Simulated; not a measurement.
# TbCu, PBE +U: a self-consistent calculation at fixed positions

Program: an electronic-structure code (development build), plane waves with its own PAW datasets. The cell is a known structure type with other elements put in, then strained and with its atoms displaced. It was generated, and needn't be a real material.

## Input

Lengths are in Å, energies in eV and positions fractional. Keys for the starting density, mixing and convergence are left out.

```yaml
crystal:
  lattice:
    - [0.027235, 2.713744, 2.688357]
    - [2.660083, 0.003351, 2.712241]
    - [2.622879, 2.700424, 0.040554]
  atoms:
    - { symbol: Tb, position: [0.983804, 0.02574, 0.978672], spin: 6.0 }
    - { symbol: Cu, position: [0.474153, 0.50629, 0.564936], spin: 1.0 }
kpoints:
  mp_grid: { grid: [6, 6, 6], shift: [0.0, 0.0, 0.5] }
magnetization:
  spin_polarized: true
scf:
  occupations: { method: gaussian, width: 0.0462 }
hamiltonian:
  pseudopotentials: { kind: paw }
  xc: pbe
  hubbard:
    projectors: all-electron-ortho-atomic
    sites:
      - { species: Cu, l: d, u_eff: 2.78 }
      - { species: Tb, l: f, u_eff: 3.83 }
basis:
  ecutwfc: 420
```

## Result

- Free energy: -16567.2774 eV per cell, -8283.6387 eV per atom (its zero depends on the PAW datasets)
- Energy extrapolated to zero smearing: -16567.2758 eV per cell
- Valence electrons: 38
- k-points at the start of the run: 108
- Spin: collinear
- Total spin moment of the cell: about 6.7 μB

Electrons near each atom are the smooth valence density's integral over a sphere (radii in Å: Tb 1.40, Cu 1.40). The spheres may overlap, only waves up to 11 Å⁻¹ are summed, and the values aren't ionic charges. The spin moments are the program's own, from other spheres that don't overlap.

| Atom | Electrons | Spin moment, μB |
|---|---|---|
| Tb 1 | 16.96 | 6.07 |
| Cu 2 | 18.95 | 0.08 |

Long-wave Fourier components of the smooth valence density, as its integral over the cell times exp(-iG·r), in electrons:

| h k l | d, Å | Re | Im |
|---|---|---|---|
| 1 1 1 | 3.111 | -2.45 | 5.06 |
| 0 1 0 | 3.106 | -3.17 | -1.31 |
| 1 0 0 | 3.068 | -2.92 | -1.20 |
| 0 0 1 | 3.048 | -1.95 | 7.40 |
| 1 0 1 | 2.705 | 23.6 | -0.94 |
| 1 1 0 | 2.679 | 24.1 | 1.07 |
| 0 1 1 | 2.627 | 22.5 | -6.20 |
| 2 1 1 | 1.910 | 17.8 | -0.09 |
| 1 2 1 | 1.899 | 17.3 | -4.09 |
| 0 1 -1 | 1.898 | 16.9 | 1.86 |
| 1 -1 0 | 1.888 | 17.3 | 3.99 |
| 1 1 2 | 1.881 | 15.1 | -5.46 |
| 1 0 -1 | 1.853 | 15.8 | 5.53 |
| 2 1 2 | 1.630 | -2.88 | 6.42 |

This state isn't known to be the ground state. An open f shell has many self-consistent states, and a run often ends in a higher one.
